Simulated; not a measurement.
# Zn2Cl4, a composed functional: a self-consistent calculation at fixed positions

Program: an electronic-structure code (development build), plane waves with its own PAW datasets. The cell matches entry 8103829 of the Crystallography Open Database, at 0.974 times its volume per atom.

## Input

Lengths are in Å, energies in eV and positions fractional. Keys for the starting density, mixing and convergence are left out.

```yaml
crystal:
  lattice:
    - [3.66776393, 0.0, 0.0]
    - [0.0, 3.66776393, 0.0]
    - [0.0, 0.0, 10.57703814]
  atoms:
    - { symbol: Zn, position: [0.0, 0.0, 0.0] }
    - { symbol: Zn, position: [0.5, 0.5, 0.5] }
    - { symbol: Cl, position: [0.0, 0.5, 0.125] }
    - { symbol: Cl, position: [0.0, 0.5, 0.625] }
    - { symbol: Cl, position: [0.5, 0.0, 0.375] }
    - { symbol: Cl, position: [0.5, 0.0, 0.875] }
kpoints:
  mp_grid: { grid: [5, 5, 2], shift: [0.5, 0.5, 0.5] }
magnetization:
  spin_polarized: false
scf:
  occupations: { method: fermi_dirac }
  lower_state_search: "off"
hamiltonian:
  pseudopotentials: { kind: paw }
  xc: { exchange: rpbe, correlation: lda }
basis:
  ecutwfc: 420
```

## Result

- Free energy: -11128.2443 eV per cell, -1854.7074 eV per atom (its zero depends on the PAW datasets)
- Energy extrapolated to zero smearing: -11128.2443 eV per cell
- Valence electrons: 52
- k-points at the start of the run: 6
- Spin: not polarised

Electrons near each atom are the smooth valence density's integral over a sphere (radii in Å: Zn 1.40, Cl 1.28). The spheres may overlap, only waves up to 11 Å⁻¹ are summed, and the values aren't ionic charges.

| Atom | Electrons |
|---|---|
| Zn 1 | 11.50 |
| Zn 2 | 11.50 |
| Cl 3 | 6.32 |
| Cl 4 | 6.32 |
| Cl 5 | 6.32 |
| Cl 6 | 6.32 |

Long-wave Fourier components of the smooth valence density, as its integral over the cell times exp(-iG·r), in electrons:

| h k l | d, Å | Re | Im |
|---|---|---|---|
| 0 0 2 | 5.288 | 20.7 | 0.00 |
| 0 1 1 | 3.465 | 17.8 | 0.00 |
| 0 1 -1 | 3.465 | 17.8 | 0.00 |
| 1 0 1 | 3.465 | 17.8 | 0.00 |
| 1 0 -1 | 3.465 | 17.8 | 0.00 |
| 0 1 2 | 3.014 | 0.00 | 14.4 |
| 0 1 -2 | 3.014 | 0.00 | -14.4 |
| 1 0 2 | 3.014 | 0.00 | -14.4 |
| 1 0 -2 | 3.014 | 0.00 | 14.4 |
| 0 0 4 | 2.644 | 4.17 | 0.00 |
| 1 1 0 | 2.594 | 4.39 | 0.00 |
| 1 -1 0 | 2.594 | 4.39 | 0.00 |
| 0 1 3 | 2.542 | 15.4 | 0.00 |
| 0 1 -3 | 2.542 | 15.4 | 0.00 |

This state isn't known to be the ground state.
